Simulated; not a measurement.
# PbCsBr3, PBE: a self-consistent calculation at fixed positions

Program: an electronic-structure code (development build), plane waves with its own PAW datasets. The cell is strained, with displaced atoms. It was generated, and needn't be a real material.

## Input

Lengths are in Å, energies in eV and positions fractional. Keys for the starting density, mixing and convergence are left out.

```yaml
crystal:
  lattice:
    - [5.529104, -0.084789, -0.118139]
    - [-0.084789, 5.407852, 0.014141]
    - [-0.118139, 0.014141, 5.694566]
  atoms:
    - { symbol: Pb, position: [0.479127, 0.517697, 0.474074] }
    - { symbol: Cs, position: [0.992742, 0.012352, 0.982777] }
    - { symbol: Br, position: [0.002704, 0.486394, 0.503111] }
    - { symbol: Br, position: [0.50983, 0.003067, 0.487346] }
    - { symbol: Br, position: [0.49067, 0.498941, 0.977682] }
kpoints:
  mp_grid: { grid: [3, 4, 3], shift: [0.0, 0.5, 0.0] }
magnetization:
  spin_polarized: false
scf:
  occupations: { method: fermi_dirac, width: 0.0144 }
  lower_state_search: "off"
hamiltonian:
  pseudopotentials: { kind: paw }
  xc: pbe
basis:
  ecutwfc: 420
```

## Result

- Free energy: -25932.3727 eV per cell, -5186.4745 eV per atom (its zero depends on the PAW datasets)
- Energy extrapolated to zero smearing: -25932.3727 eV per cell
- Valence electrons: 44
- k-points at the start of the run: 18
- Spin: not polarised

Electrons near each atom are the smooth valence density's integral over a sphere (radii in Å: Pb 1.40, Cs 1.40, Br 1.40). The spheres may overlap, only waves up to 11 Å⁻¹ are summed, and the values aren't ionic charges.

| Atom | Electrons |
|---|---|
| Pb 1 | 12.08 |
| Cs 2 | 6.68 |
| Br 3 | 6.16 |
| Br 4 | 6.19 |
| Br 5 | 6.12 |

Long-wave Fourier components of the smooth valence density, as its integral over the cell times exp(-iG·r), in electrons:

| h k l | d, Å | Re | Im |
|---|---|---|---|
| 0 0 1 | 5.691 | -10.5 | -0.70 |
| 1 0 0 | 5.524 | -10.4 | -1.24 |
| 0 1 0 | 5.406 | -10.3 | 0.14 |
| 1 0 -1 | 4.049 | 9.80 | -0.88 |
| 0 1 1 | 3.927 | 9.66 | 0.03 |
| 1 -1 0 | 3.924 | 9.36 | 3.62 |
| 0 1 -1 | 3.911 | 9.23 | -1.94 |
| 1 0 1 | 3.883 | 9.20 | 2.77 |
| 1 1 0 | 3.805 | 9.42 | 0.35 |
| 1 -1 -1 | 3.281 | 5.47 | -1.56 |
| 1 1 -1 | 3.202 | 5.11 | 0.19 |
| 1 -1 1 | 3.182 | 5.48 | -2.00 |
| 1 1 1 | 3.126 | 4.80 | -0.39 |
| 0 0 2 | 2.845 | 17.0 | 3.88 |

This state isn't known to be the ground state.
